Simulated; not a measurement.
# Mo6Na2, PBE0: a self-consistent calculation at fixed positions

Program: an electronic-structure code (development build), plane waves with its own PAW datasets. The cell is a known structure type with other elements put in, at an estimated volume. It was generated, and needn't be a real material.

## Input

Lengths are in Å, energies in eV and positions fractional. Keys for the starting density, mixing and convergence are left out.

```yaml
crystal:
  lattice:
    - [5.1813794, 0.0, 0.0]
    - [0.0, 5.1813794, 0.0]
    - [0.0, 0.0, 5.1813794]
  atoms:
    - { symbol: Mo, position: [0.25, 0.0, 0.5] }
    - { symbol: Mo, position: [0.5, 0.75, 0.0] }
    - { symbol: Mo, position: [0.75, 0.0, 0.5] }
    - { symbol: Mo, position: [0.5, 0.25, 0.0] }
    - { symbol: Mo, position: [0.0, 0.5, 0.75] }
    - { symbol: Mo, position: [0.0, 0.5, 0.25] }
    - { symbol: Na, position: [0.0, 0.0, 0.0] }
    - { symbol: Na, position: [0.5, 0.5, 0.5] }
kpoints:
  mp_grid: { grid: [2, 2, 2], shift: [0, 0, 0] }
magnetization:
  spin_polarized: false
scf:
  occupations: { method: fermi_dirac, width: 0.0178 }
hamiltonian:
  pseudopotentials: { kind: paw }
  xc: pbe0
basis:
  ecutwfc: 420
```

## Result

The hybrid ran on the mesh above. Its free energy and density were then corrected to a 4×4×4 mesh, by adding the change that a PBE run showed between the two meshes.

- Free energy: -32708.6357 eV per cell, -4088.5795 eV per atom (its zero depends on the PAW datasets)
- Valence electrons: 102
- k-points at the start of the run: 4
- Spin: not polarised

Electrons near each atom are the smooth valence density's integral over a sphere (radii in Å: Mo 1.40, Na 1.40). The spheres may overlap, only waves up to 11 Å⁻¹ are summed, and the values aren't ionic charges.

| Atom | Electrons |
|---|---|
| Mo 1 | 12.49 |
| Mo 2 | 12.49 |
| Mo 3 | 12.49 |
| Mo 4 | 12.49 |
| Mo 5 | 12.49 |
| Mo 6 | 12.49 |
| Na 7 | 8.91 |
| Na 8 | 8.91 |

Long-wave Fourier components of the smooth valence density, as its integral over the cell times exp(-iG·r), in electrons:

| h k l | d, Å | Re | Im |
|---|---|---|---|
| 0 1 1 | 3.664 | -3.90 | 0.00 |
| 0 1 -1 | 3.664 | -3.90 | 0.00 |
| 1 0 1 | 3.664 | -3.90 | 0.00 |
| 1 0 -1 | 3.664 | -3.90 | 0.00 |
| 1 1 0 | 3.664 | -3.90 | 0.00 |
| 1 -1 0 | 3.664 | -3.90 | 0.00 |
| 0 0 2 | 2.591 | 25.4 | 0.00 |
| 0 2 0 | 2.591 | 25.4 | 0.00 |
| 2 0 0 | 2.591 | 25.4 | 0.00 |
| 0 1 2 | 2.317 | 21.8 | 0.00 |
| 0 1 -2 | 2.317 | 21.8 | 0.00 |
| 0 2 1 | 2.317 | -21.8 | 0.00 |
| 0 2 -1 | 2.317 | -21.8 | 0.00 |
| 1 0 2 | 2.317 | -21.8 | 0.00 |

This state isn't known to be the ground state.
